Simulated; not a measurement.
# Gd3OsC4, PBE +U: a self-consistent calculation at fixed positions

Program: an electronic-structure code (development build), plane waves with its own PAW datasets. The cell is a known structure type with other elements put in, at an estimated volume. It was generated, and needn't be a real material.

## Input

Lengths are in Å, energies in eV and positions fractional. Keys for the starting density, mixing and convergence are left out.

```yaml
crystal:
  lattice:
    - [0.0, 4.85835805, 0.0]
    - [3.6085731, 0.0, 0.0]
    - [1.80428705, 2.42917853, -6.70120194]
  atoms:
    - { symbol: Gd, position: [0.5, 0.0, 0.0] }
    - { symbol: Gd, position: [0.19096, 0.19096, 0.61808] }
    - { symbol: Gd, position: [0.80904, 0.80904, 0.38192] }
    - { symbol: Os, position: [0.0, 0.5, 0.0] }
    - { symbol: C, position: [0.53279, 0.37139, 0.25722] }
    - { symbol: C, position: [0.20999, 0.37139, 0.25722] }
    - { symbol: C, position: [0.46721, 0.62861, 0.74278] }
    - { symbol: C, position: [0.79001, 0.62861, 0.74278] }
kpoints:
  mp_grid: { grid: [4, 5, 3], shift: [0.0, 0.0, 0.5] }
magnetization:
  spin_polarized: true
scf:
  occupations: { method: fermi_dirac }
hamiltonian:
  pseudopotentials: { kind: paw }
  xc: pbe
  hubbard:
    projectors: all-electron-ortho-atomic
    sites:
      - { species: Gd, l: f, u: 7.87, j: 0.74 }
      - { species: Os, l: d, u: 2.08, j: 0.5 }
basis:
  ecutwfc: 420
```

## Result

- Free energy: -40383.4682 eV per cell, -5047.9335 eV per atom (its zero depends on the PAW datasets)
- Energy extrapolated to zero smearing: -40383.4247 eV per cell
- Valence electrons: 86
- k-points at the start of the run: 31
- Spin: collinear
- Total spin moment of the cell: about 21.2 μB

Electrons near each atom are the smooth valence density's integral over a sphere (radii in Å: Gd 1.40, Os 1.40, C 1.06). The spheres may overlap, only waves up to 11 Å⁻¹ are summed, and the values aren't ionic charges. The spin moments are the program's own, from other spheres that don't overlap.

| Atom | Electrons | Spin moment, μB |
|---|---|---|
| Gd 1 | 15.91 | 6.97 |
| Gd 2 | 15.87 | 6.97 |
| Gd 3 | 15.87 | 6.97 |
| Os 4 | 14.77 | -0.23 |
| C 5 | 3.85 | -0.03 |
| C 6 | 3.85 | -0.03 |
| C 7 | 3.85 | -0.03 |
| C 8 | 3.85 | -0.03 |

Long-wave Fourier components of the smooth valence density, as its integral over the cell times exp(-iG·r), in electrons:

| h k l | d, Å | Re | Im |
|---|---|---|---|
| 0 0 1 | 6.701 | 6.09 | 0.00 |
| 1 0 0 | 4.567 | 4.04 | 0.00 |
| 1 0 1 | 4.567 | 4.04 | 0.00 |
| 0 1 0 | 3.485 | 2.36 | 0.00 |
| 0 1 1 | 3.485 | 2.36 | 0.00 |
| 0 0 2 | 3.351 | 13.1 | 0.00 |
| 1 0 2 | 3.288 | -17.4 | 0.00 |
| 1 0 -1 | 3.288 | -17.4 | 0.00 |
| 1 1 1 | 2.897 | 6.23 | 0.00 |
| 1 -1 0 | 2.897 | 6.23 | 0.00 |
| 0 1 2 | 2.807 | -9.46 | 0.00 |
| 0 1 -1 | 2.807 | -9.45 | 0.00 |
| 1 1 2 | 2.659 | -31.1 | 0.00 |
| 1 -1 1 | 2.659 | -31.1 | 0.00 |

This state isn't known to be the ground state.
